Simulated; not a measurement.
# O8W2Mn2, a composed functional: a self-consistent calculation at fixed positions

Program: an electronic-structure code (development build), plane waves with its own PAW datasets. The cell is a slab in vacuum. It was generated, and needn't be a real material.

## Input

Lengths are in Å, energies in eV and positions fractional. Keys for the starting density, mixing and convergence are left out.

```yaml
crystal:
  lattice:
    - [7.120963, 0.0, 0.0]
    - [0.007219, 5.838576, 0.0]
    - [0.0, 0.0, 19.4910627]
  atoms:
    - { symbol: O, position: [0.926465, 0.374517, 0.52283902] }
    - { symbol: O, position: [0.307944, 0.373398, 0.56390269] }
    - { symbol: O, position: [0.563272, 0.634558, 0.47163683] }
    - { symbol: O, position: [0.172924, 0.625558, 0.43609731] }
    - { symbol: O, position: [0.136252, 0.096239, 0.43712105] }
    - { symbol: O, position: [0.603829, 0.097644, 0.47299789] }
    - { symbol: O, position: [0.353515, 0.890916, 0.56089107] }
    - { symbol: O, position: [0.872513, 0.896726, 0.52278007] }
    - { symbol: W, position: [0.869507, 0.175953, 0.45414347], spin: 4.0 }
    - { symbol: W, position: [0.617477, 0.815365, 0.54327261], spin: 4.0 }
    - { symbol: Mn, position: [0.115314, 0.689704, 0.5421028], spin: 0.1 }
    - { symbol: Mn, position: [0.370008, 0.301429, 0.45381926], spin: 0.1 }
kpoints:
  mp_grid: { grid: [3, 3, 1], shift: [0.5, 0.0, 0.0] }
magnetization:
  spin_polarized: true
scf:
  occupations: { method: fermi_dirac }
  lower_state_search: "off"
hamiltonian:
  pseudopotentials: { kind: paw }
  xc: { exchange: { rpbe: 0.59, slater: 0.41 }, correlation: lda }
efield:
  axis: 3
  dipole_correction: true
basis:
  ecutwfc: 420
```

## Result

- Free energy: -32999.4707 eV per cell, -2749.9559 eV per atom (its zero depends on the PAW datasets)
- Valence electrons: 106
- Spin: collinear
- Total spin moment of the cell: about 9.9 μB

Electrons near each atom are the smooth valence density's integral over a sphere (radii in Å: O 0.95, W 1.40, Mn 1.40). The spheres may overlap, only waves up to 11 Å⁻¹ are summed, and the values aren't ionic charges. The spin moments are the program's own, from other spheres that don't overlap.

| Atom | Electrons | Spin moment, μB |
|---|---|---|
| O 1 | 5.63 | 0.02 |
| O 2 | 5.35 | -0.39 |
| O 3 | 5.64 | 0.01 |
| O 4 | 5.36 | -0.35 |
| O 5 | 5.56 | -0.04 |
| O 6 | 5.71 | 0.02 |
| O 7 | 5.57 | -0.04 |
| O 8 | 5.75 | 0.02 |
| W 9 | 12.68 | 0.33 |
| W 10 | 12.84 | 0.28 |
| Mn 11 | 13.90 | 3.71 |
| Mn 12 | 13.88 | 3.75 |

Long-wave Fourier components of the smooth valence density, as its integral over the cell times exp(-iG·r), in electrons:

| h k l | d, Å | Re | Im |
|---|---|---|---|
| 0 0 1 | 19.491 | -100 | -1.01 |
| 0 0 2 | 9.745 | 84.9 | 1.77 |
| 1 0 0 | 7.121 | 0.40 | -9.69 |
| 1 0 1 | 6.689 | -0.35 | 7.21 |
| 1 0 -1 | 6.689 | -0.42 | 9.24 |
| 0 0 3 | 6.497 | -62.6 | -2.10 |
| 0 1 0 | 5.839 | 2.78 | 0.70 |
| 1 0 2 | 5.750 | 0.30 | -2.97 |
| 1 0 -2 | 5.750 | 0.42 | -5.32 |
| 0 1 1 | 5.593 | -13.7 | -1.30 |
| 0 1 -1 | 5.593 | 8.43 | -0.30 |
| 0 1 2 | 5.008 | 22.9 | 1.97 |
| 0 1 -2 | 5.008 | -18.4 | 0.17 |
| 0 0 4 | 4.873 | 37.6 | 1.96 |

This state isn't known to be the ground state.
